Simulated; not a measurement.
# I4Zn2, a composed functional: a self-consistent calculation at fixed positions

Program: an electronic-structure code (development build), plane waves with its own PAW datasets. The cell is a known structure type with other elements put in, then strained and with its atoms displaced. It was generated, and needn't be a real material.

## Input

Lengths are in Å, energies in eV and positions fractional. Keys for the starting density, mixing and convergence are left out.

```yaml
crystal:
  lattice:
    - [2.08053, 3.807175, -0.060631]
    - [-2.160642, 3.853428, -0.045469]
    - [-0.047791, -0.193087, 13.536814]
  atoms:
    - { symbol: I, position: [0.340535, 0.318508, 0.994283] }
    - { symbol: I, position: [0.68832, 0.663851, 0.507832] }
    - { symbol: Zn, position: [0.343884, 0.286779, 0.371753] }
    - { symbol: Zn, position: [0.658228, 0.680719, 0.88737] }
    - { symbol: I, position: [0.033543, 0.986053, 0.260827] }
    - { symbol: I, position: [0.983366, 0.019008, 0.750691] }
kpoints:
  mp_grid: { grid: [5, 5, 2], shift: [0.0, 0.0, 0.0] }
magnetization:
  spin_polarized: false
scf:
  occupations: { method: fermi_dirac }
  lower_state_search: "off"
hamiltonian:
  pseudopotentials: { kind: paw }
  xc: { exchange: { slater: 0.55, b88: 0.45 }, correlation: lyp }
basis:
  ecutwfc: 420
```

## Result

- Free energy: -36127.3055 eV per cell, -6021.2176 eV per atom (its zero depends on the PAW datasets)
- Energy extrapolated to zero smearing: -36127.3050 eV per cell
- Valence electrons: 92
- k-points at the start of the run: 26
- Spin: not polarised

Electrons near each atom are the smooth valence density's integral over a sphere (radii in Å: I 1.40, Zn 1.40). The spheres may overlap, only waves up to 11 Å⁻¹ are summed, and the values aren't ionic charges.

| Atom | Electrons |
|---|---|
| I 1 | 15.04 |
| I 2 | 15.01 |
| Zn 3 | 10.83 |
| Zn 4 | 10.84 |
| I 5 | 15.04 |
| I 6 | 15.02 |

Long-wave Fourier components of the smooth valence density, as the integral over the cell of the density times exp(-iG·r), in electrons:

| h k l | d, Å | Re | Im |
|---|---|---|---|
| 0 0 1 | 13.533 | -0.29 | 0.65 |
| 0 0 2 | 6.766 | 1.26 | 23.5 |
| 0 0 3 | 4.511 | 4.68 | 4.87 |
| 1 1 0 | 3.829 | -1.03 | -2.29 |
| 0 1 0 | 3.744 | 6.57 | -1.63 |
| 1 1 -1 | 3.711 | -8.17 | 8.01 |
| 1 0 0 | 3.676 | 2.30 | -0.20 |
| 1 1 1 | 3.657 | 9.29 | 9.65 |
| 0 1 -1 | 3.615 | 8.42 | -6.74 |
| 0 1 1 | 3.602 | -10.6 | -9.63 |
| 1 0 -1 | 3.566 | 11.3 | -9.42 |
| 1 0 1 | 3.530 | -16.9 | -8.89 |
| 0 0 4 | 3.383 | 26.3 | -1.76 |
| 1 1 -2 | 3.373 | -34.7 | 9.39 |

This state isn't known to be the ground state.
